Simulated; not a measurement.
# Ga2Ge2O6, PBEsol: a self-consistent calculation at fixed positions

Program: an electronic-structure code (development build), plane waves with its own PAW datasets. The cell is a known structure type with other elements put in, at an estimated volume. It was generated, and needn't be a real material.

## Input

Lengths are in Å, energies in eV and positions fractional. Keys for the starting density, mixing and convergence are left out.

```yaml
crystal:
  lattice:
    - [2.482613, 4.300006, 0.0]
    - [-2.482613, 4.300006, 0.0]
    - [0.0, -2.86667, 5.138751]
  atoms:
    - { symbol: Ga, position: [0.0, 0.0, 0.0] }
    - { symbol: Ga, position: [0.5, 0.5, 0.5] }
    - { symbol: Ge, position: [0.25, 0.25, 0.75] }
    - { symbol: Ge, position: [0.75, 0.75, 0.25] }
    - { symbol: O, position: [0.55201, 0.25, 0.75] }
    - { symbol: O, position: [0.94799, 0.55201, 0.75] }
    - { symbol: O, position: [0.25, 0.94799, 0.75] }
    - { symbol: O, position: [0.44799, 0.75, 0.25] }
    - { symbol: O, position: [0.05201, 0.44799, 0.25] }
    - { symbol: O, position: [0.75, 0.05201, 0.25] }
kpoints:
  mp_grid: { grid: [4, 4, 4], shift: [0.0, 0.0, 0.5] }
magnetization:
  spin_polarized: false
scf:
  occupations: { method: gaussian, width: 0.0885 }
  lower_state_search: "off"
hamiltonian:
  pseudopotentials: { kind: paw }
  xc: pbesol
basis:
  ecutwfc: 420
```

## Result

- Free energy: -19347.3217 eV per cell, -1934.7322 eV per atom (its zero depends on the PAW datasets)
- Energy extrapolated to zero smearing: -19347.3123 eV per cell
- Valence electrons: 90
- k-points at the start of the run: 10
- Spin: not polarised

Electrons near each atom are the smooth valence density's integral over a sphere (radii in Å: Ga 1.40, Ge 1.40, O 0.95). The spheres may overlap, only waves up to 11 Å⁻¹ are summed, and the values aren't ionic charges.

| Atom | Electrons |
|---|---|
| Ga 1 | 12.08 |
| Ga 2 | 12.08 |
| Ge 3 | 17.63 |
| Ge 4 | 17.63 |
| O 5 | 6.00 |
| O 6 | 6.00 |
| O 7 | 6.00 |
| O 8 | 6.00 |
| O 9 | 6.00 |
| O 10 | 6.00 |

Long-wave Fourier components of the smooth valence density, as its integral over the cell times exp(-iG·r), in electrons:

| h k l | d, Å | Re | Im |
|---|---|---|---|
| 1 1 0 | 3.755 | -4.74 | 0.00 |
| 0 1 -1 | 3.755 | -4.74 | 0.00 |
| 1 0 -1 | 3.755 | -4.74 | 0.00 |
| 1 1 -2 | 2.870 | 39.4 | 0.00 |
| 0 1 1 | 2.870 | 39.4 | 0.00 |
| 1 0 1 | 2.870 | 39.4 | 0.00 |
| 0 0 2 | 2.569 | -25.2 | 0.00 |
| 1 2 -1 | 2.483 | 21.9 | 0.00 |
| 2 1 -1 | 2.483 | 21.9 | 0.00 |
| 1 -1 0 | 2.483 | 21.9 | 0.00 |
| 1 2 0 | 2.235 | 17.6 | 0.00 |
| 1 2 -2 | 2.235 | -17.6 | 0.00 |
| 1 -1 1 | 2.235 | 17.6 | 0.00 |
| 1 -1 -1 | 2.235 | -17.6 | 0.00 |

This state isn't known to be the ground state.
